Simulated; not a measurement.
# BO2, B3LYP: a self-consistent calculation at fixed positions

Program: an electronic-structure code (development build), plane waves with its own PAW datasets. The system is an isolated atom, molecule or cluster in a periodic box.

## Input

Lengths are in Å, energies in eV and positions fractional. Keys for the starting density, mixing and convergence are left out.

```yaml
crystal:
  lattice:
    - [10.046647, 0.0, 0.0]
    - [0.0, 12.013005, 0.0]
    - [0.0, 0.0, 9.893806]
  atoms:
    - { symbol: B, position: [0.502977362, 0.499993287, 0.502988673] }
    - { symbol: O, position: [0.477979566, 0.600258853, 0.485363508] }
    - { symbol: O, position: [0.522020434, 0.399741147, 0.514636492] }
kpoints:
  mp_grid: { grid: [1, 1, 1], shift: [0, 0, 0] }
magnetization:
  spin_polarized: false
scf:
  occupations: { method: fermi_dirac, width: 0.0534 }
hamiltonian:
  pseudopotentials: { kind: paw }
  xc: b3lyp
total_charge: 1
basis:
  ecutwfc: 420
```

## Result

- Free energy: -1281.0138 eV per cell, -427.0046 eV per atom (its zero depends on the PAW datasets)
- Valence electrons: 14
- k-points at the start of the run: 1
- Spin: not polarised

Electrons near each atom are the smooth valence density's integral over a sphere (radii in Å: B 1.15, O 0.95). The spheres may overlap, only waves up to 11 Å⁻¹ are summed, and the values aren't ionic charges.

| Atom | Electrons |
|---|---|
| B 1 | 5.33 |
| O 2 | 5.51 |
| O 3 | 5.54 |

Long-wave Fourier components of the smooth valence density, as its integral over the cell times exp(-iG·r), in electrons:

| h k l | d, Å | Re | Im |
|---|---|---|---|
| 0 1 0 | 12.013 | -11.4 | -0.01 |
| 1 0 0 | 10.047 | -13.4 | 0.03 |
| 0 0 1 | 9.894 | -13.5 | 0.03 |
| 1 1 0 | 7.707 | 11.9 | -0.02 |
| 1 -1 0 | 7.707 | 10.0 | -0.04 |
| 0 1 1 | 7.637 | 11.6 | -0.02 |
| 0 1 -1 | 7.637 | 10.4 | 0.04 |
| 1 0 1 | 7.049 | 12.8 | -0.06 |
| 1 0 -1 | 7.049 | 13.0 | 0.00 |
| 1 1 1 | 6.080 | -12.0 | 0.05 |
| 1 1 -1 | 6.080 | -10.9 | -0.01 |
| 1 -1 1 | 6.080 | -8.98 | 0.07 |
| 1 -1 -1 | 6.080 | -10.3 | 0.01 |
| 0 2 0 | 6.006 | 5.15 | 0.01 |

A later search on this cell and these settings reached a state 147 meV per atom lower, so the state above isn't the ground state.
